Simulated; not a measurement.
# La3Sn7Co2, PBE: a self-consistent calculation at fixed positions

Program: an electronic-structure code (development build), plane waves with its own PAW datasets. The cell is disordered. It was generated, and needn't be a real material.

## Input

Lengths are in Å, energies in eV and positions fractional. Keys for the starting density, mixing and convergence are left out.

```yaml
crystal:
  lattice:
    - [5.939973, 0.137162, -0.702713]
    - [0.248413, 7.256395, 0.686648]
    - [0.052829, -0.826355, 6.780335]
  atoms:
    - { symbol: La, position: [0.750844, 0.604162, 0.29274] }
    - { symbol: La, position: [0.499608, 0.024032, 0.456157] }
    - { symbol: Sn, position: [0.094189, 0.304612, 0.15091] }
    - { symbol: Sn, position: [0.027988, 0.947406, 0.227077] }
    - { symbol: La, position: [0.584346, 0.584529, 0.774452] }
    - { symbol: Sn, position: [0.120584, 0.644569, 0.000693] }
    - { symbol: Sn, position: [0.04488, 0.247395, 0.537301] }
    - { symbol: Sn, position: [0.048432, 0.799385, 0.6386] }
    - { symbol: Sn, position: [0.766574, 0.976811, 0.875085] }
    - { symbol: Sn, position: [0.331409, 0.962139, 0.955707] }
    - { symbol: Co, position: [0.262572, 0.601582, 0.381607] }
    - { symbol: Co, position: [0.588959, 0.264377, 0.056039] }
kpoints:
  mp_grid: { grid: [3, 3, 3], shift: [0.0, 0.5, 0.5] }
magnetization:
  spin_polarized: false
scf:
  occupations: { method: fermi_dirac }
  lower_state_search: "off"
hamiltonian:
  pseudopotentials: { kind: paw }
  xc: pbe
basis:
  ecutwfc: 420
```

## Result

- Free energy: -71168.5475 eV per cell, -5930.7123 eV per atom (its zero depends on the PAW datasets)
- Energy extrapolated to zero smearing: -71168.3693 eV per cell
- Valence electrons: 165
- k-points at the start of the run: 14
- Spin: not polarised

Electrons near each atom are the smooth valence density's integral over a sphere (radii in Å: La 1.40, Sn 1.40, Co 1.39). The spheres may overlap, only waves up to 11 Å⁻¹ are summed, and the values aren't ionic charges.

| Atom | Electrons |
|---|---|
| La 1 | 8.38 |
| La 2 | 8.25 |
| Sn 3 | 12.43 |
| Sn 4 | 12.61 |
| La 5 | 8.28 |
| Sn 6 | 12.60 |
| Sn 7 | 12.27 |
| Sn 8 | 12.49 |
| Sn 9 | 12.53 |
| Sn 10 | 12.49 |
| Co 11 | 16.49 |
| Co 12 | 16.33 |

Long-wave Fourier components of the smooth valence density, as its integral over the cell times exp(-iG·r), in electrons:

| h k l | d, Å | Re | Im |
|---|---|---|---|
| 0 1 0 | 7.284 | 8.10 | 8.58 |
| 0 0 1 | 6.786 | 15.7 | -16.4 |
| 1 0 0 | 5.940 | 18.7 | -17.3 |
| 0 1 -1 | 5.020 | 20.7 | -21.8 |
| 0 1 1 | 4.912 | -1.37 | 2.71 |
| 1 0 -1 | 4.737 | 1.03 | 16.7 |
| 1 1 0 | 4.703 | 14.1 | 17.4 |
| 1 -1 0 | 4.510 | -10.4 | -1.39 |
| 1 0 1 | 4.243 | -24.1 | 2.84 |
| 1 1 -1 | 4.064 | 1.65 | 13.0 |
| 1 -1 -1 | 3.884 | -12.3 | -19.5 |
| 1 1 1 | 3.694 | 1.98 | 8.31 |
| 0 2 0 | 3.642 | -2.53 | -7.28 |
| 1 -1 1 | 3.639 | -6.90 | -16.6 |

This state isn't known to be the ground state.
